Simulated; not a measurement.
# Bi2Rh2, PBE0: a self-consistent calculation at fixed positions

Program: an electronic-structure code (development build), plane waves with its own PAW datasets. The cell is a known structure type with other elements put in, at an estimated volume. It was generated, and needn't be a real material.

## Input

Lengths are in Å, energies in eV and positions fractional. Keys for the starting density, mixing and convergence are left out.

```yaml
crystal:
  lattice:
    - [4.228205, 0.0, 0.0]
    - [-2.114103, 3.661736, 0.0]
    - [0.0, 0.0, 5.687586]
  atoms:
    - { symbol: Bi, position: [0.33333, 0.66667, 0.25] }
    - { symbol: Bi, position: [0.66666, 0.33333, 0.75] }
    - { symbol: Rh, position: [0.0, 0.0, 0.0] }
    - { symbol: Rh, position: [0.0, 0.0, 0.5] }
kpoints:
  mp_grid: { grid: [3, 3, 2], shift: [0, 0, 0] }
magnetization:
  spin_polarized: false
scf:
  occupations: { method: gaussian, width: 0.0664 }
hamiltonian:
  pseudopotentials: { kind: paw }
  xc: pbe0
basis:
  ecutwfc: 420
```

## Result

The hybrid ran on the mesh above. Its free energy and density were then corrected to a 5×5×3 mesh, by adding the change that a PBE run showed between the two meshes.

- Free energy: -37604.0471 eV per cell, -9401.0118 eV per atom (its zero depends on the PAW datasets)
- Valence electrons: 64
- k-points at the start of the run: 6
- Spin: not polarised

Electrons near each atom are the smooth valence density's integral over a sphere (radii in Å: Bi 1.40, Rh 1.40). The spheres may overlap, only waves up to 11 Å⁻¹ are summed, and the values aren't ionic charges.

| Atom | Electrons |
|---|---|
| Bi 1 | 12.84 |
| Bi 2 | 12.84 |
| Rh 3 | 16.30 |
| Rh 4 | 16.30 |

Long-wave Fourier components of the smooth valence density, as its integral over the cell times exp(-iG·r), in electrons:

| h k l | d, Å | Re | Im |
|---|---|---|---|
| 0 1 0 | 3.662 | 15.3 | 0.00 |
| 1 0 0 | 3.662 | 15.3 | 0.00 |
| 1 -1 0 | 3.662 | 15.3 | 0.00 |
| 0 1 1 | 3.079 | 14.0 | 0.00 |
| 0 1 -1 | 3.079 | -14.0 | 0.00 |
| 1 0 1 | 3.079 | -14.0 | 0.00 |
| 1 0 -1 | 3.079 | 14.0 | 0.00 |
| 1 -1 1 | 3.079 | 14.0 | 0.00 |
| 1 -1 -1 | 3.079 | -14.0 | 0.00 |
| 0 0 2 | 2.844 | 5.67 | 0.00 |
| 0 1 2 | 2.246 | 21.1 | 0.00 |
| 0 1 -2 | 2.246 | 21.1 | 0.00 |
| 1 0 2 | 2.246 | 21.1 | 0.00 |
| 1 0 -2 | 2.246 | 21.1 | 0.00 |

This state isn't known to be the ground state.
